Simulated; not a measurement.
# Cl8Pa2, a composed functional: a self-consistent calculation at fixed positions

Program: an electronic-structure code (development build), plane waves with its own PAW datasets. The cell is a known structure type with other elements put in, at an estimated volume, with no exact symmetry. It was generated, and needn't be a real material.

## Input

Lengths are in Å, energies in eV and positions fractional. Keys for the starting density, mixing and convergence are left out.

```yaml
crystal:
  lattice:
    - [-4.26867546, 4.26438323, 3.91016195]
    - [4.09388581, -4.21916052, 3.66617599]
    - [4.35255138, 4.30303544, -3.86001187]
  atoms:
    - { symbol: Cl, position: [0.346386, 0.814718, 0.543842] }
    - { symbol: Cl, position: [0.776375, 0.722458, 0.436014] }
    - { symbol: Cl, position: [0.790761, 0.835592, 0.98181] }
    - { symbol: Cl, position: [0.809381, 0.359755, 0.069004] }
    - { symbol: Cl, position: [0.641391, 0.19959, 0.456662] }
    - { symbol: Cl, position: [0.190404, 0.671364, 0.954805] }
    - { symbol: Cl, position: [0.27478, 0.199773, 0.077715] }
    - { symbol: Cl, position: [0.212498, 0.268098, 0.589774] }
    - { symbol: Pa, position: [0.096635, 0.850956, 0.245849] }
    - { symbol: Pa, position: [0.858396, 0.103766, 0.746799] }
kpoints:
  mp_grid: { grid: [3, 3, 3], shift: [0.5, 0.5, 0.0] }
magnetization:
  spin_polarized: false
scf:
  occupations: { method: fermi_dirac }
  lower_state_search: "off"
hamiltonian:
  pseudopotentials: { kind: paw }
  xc:
    exchange: { pbe: { weight: 1.0, kappa: 0.582, mu: 0.2207 } }
    correlation: { pbe: { weight: 1.0, beta: 0.0741 } }
basis:
  ecutwfc: 420
```

## Result

- Free energy: -35891.0240 eV per cell, -3589.1024 eV per atom (its zero depends on the PAW datasets)
- Energy extrapolated to zero smearing: -35890.7351 eV per cell
- Valence electrons: 82
- k-points at the start of the run: 14
- Spin: not polarised

Electrons near each atom are the smooth valence density's integral over a sphere (radii in Å: Cl 1.28, Pa 1.40). The spheres may overlap, only waves up to 11 Å⁻¹ are summed, and the values aren't ionic charges.

| Atom | Electrons |
|---|---|
| Cl 1 | 6.29 |
| Cl 2 | 6.24 |
| Cl 3 | 6.37 |
| Cl 4 | 6.26 |
| Cl 5 | 6.23 |
| Cl 6 | 6.25 |
| Cl 7 | 6.19 |
| Cl 8 | 6.19 |
| Pa 9 | 9.78 |
| Pa 10 | 9.61 |

Long-wave Fourier components of the smooth valence density, as its integral over the cell times exp(-iG·r), in electrons:

| h k l | d, Å | Re | Im |
|---|---|---|---|
| 0 0 1 | 6.073 | 0.33 | -2.13 |
| 1 -1 0 | 5.952 | -0.19 | -3.12 |
| 1 0 -1 | 5.769 | 13.7 | 0.66 |
| 1 0 0 | 5.708 | 13.6 | 1.46 |
| 0 1 -1 | 5.637 | -12.9 | -1.24 |
| 0 1 0 | 5.510 | 13.4 | 1.56 |
| 1 -1 1 | 4.283 | -18.5 | -1.39 |
| 1 -1 -1 | 4.219 | 19.3 | -0.73 |
| 1 1 -1 | 3.785 | 1.46 | 1.64 |
| 1 0 -2 | 3.458 | 0.53 | 1.13 |
| 0 1 -2 | 3.446 | 4.21 | 2.34 |
| 2 -1 0 | 3.432 | -0.53 | 0.45 |
| 2 -1 -1 | 3.428 | -1.98 | -0.19 |
| 1 0 1 | 3.418 | 4.71 | -0.90 |

This state isn't known to be the ground state.
